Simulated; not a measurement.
# Si4Tb2Co2, PBE: a self-consistent calculation at fixed positions

Program: an electronic-structure code (development build), plane waves with its own PAW datasets. The cell is disordered. It was generated, and needn't be a real material.

## Input

Lengths are in Å, energies in eV and positions fractional. Keys for the starting density, mixing and convergence are left out.

```yaml
crystal:
  lattice:
    - [4.866045, -0.210267, -0.456943]
    - [0.69718, 5.406627, 0.578249]
    - [0.364126, -0.36538, 5.531548]
  atoms:
    - { symbol: Si, position: [0.71723, 0.221215, 0.825879] }
    - { symbol: Si, position: [0.945511, 0.690214, 0.089149] }
    - { symbol: Tb, position: [0.555182, 0.025225, 0.281132] }
    - { symbol: Tb, position: [0.233872, 0.524658, 0.686078] }
    - { symbol: Si, position: [0.047496, 0.270722, 0.121961] }
    - { symbol: Si, position: [0.68445, 0.813201, 0.746812] }
    - { symbol: Co, position: [0.408026, 0.538897, 0.188628] }
    - { symbol: Co, position: [0.060294, 0.047325, 0.564077] }
kpoints:
  mp_grid: { grid: [4, 4, 3], shift: [0.0, 0.0, 0.5] }
magnetization:
  spin_polarized: false
scf:
  occupations: { method: fermi_dirac }
  lower_state_search: "off"
hamiltonian:
  pseudopotentials: { kind: paw }
  xc: pbe
basis:
  ecutwfc: 420
```

## Result

- Free energy: -32672.6215 eV per cell, -4084.0777 eV per atom (its zero depends on the PAW datasets)
- Energy extrapolated to zero smearing: -32671.8147 eV per cell
- Valence electrons: 88
- k-points at the start of the run: 26
- Spin: not polarised

Electrons near each atom are the smooth valence density's integral over a sphere (radii in Å: Si 1.40, Tb 1.40, Co 1.39). The spheres may overlap, only waves up to 11 Å⁻¹ are summed, and the values aren't ionic charges.

| Atom | Electrons |
|---|---|
| Si 1 | 3.53 |
| Si 2 | 3.50 |
| Tb 3 | 17.01 |
| Tb 4 | 16.97 |
| Si 5 | 3.55 |
| Si 6 | 3.53 |
| Co 7 | 16.57 |
| Co 8 | 16.50 |

Long-wave Fourier components of the smooth valence density, as its integral over the cell times exp(-iG·r), in electrons:

| h k l | d, Å | Re | Im |
|---|---|---|---|
| 0 0 1 | 5.547 | -12.2 | -7.37 |
| 0 1 0 | 5.460 | -0.02 | -1.18 |
| 1 0 0 | 4.877 | -8.27 | -18.9 |
| 0 1 1 | 3.993 | -15.5 | -2.64 |
| 0 1 -1 | 3.796 | -15.6 | 10.2 |
| 1 1 0 | 3.782 | 10.8 | 16.4 |
| 1 0 -1 | 3.716 | -20.5 | -19.4 |
| 1 0 1 | 3.611 | -3.31 | 33.0 |
| 1 -1 0 | 3.508 | 6.44 | 25.0 |
| 1 1 1 | 3.143 | -2.35 | 7.67 |
| 1 1 -1 | 3.106 | -4.53 | -0.62 |
| 1 -1 -1 | 3.038 | -5.61 | -5.79 |
| 1 -1 1 | 2.896 | -5.06 | 4.49 |
| 0 0 2 | 2.773 | -18.8 | -21.7 |

This state isn't known to be the ground state.
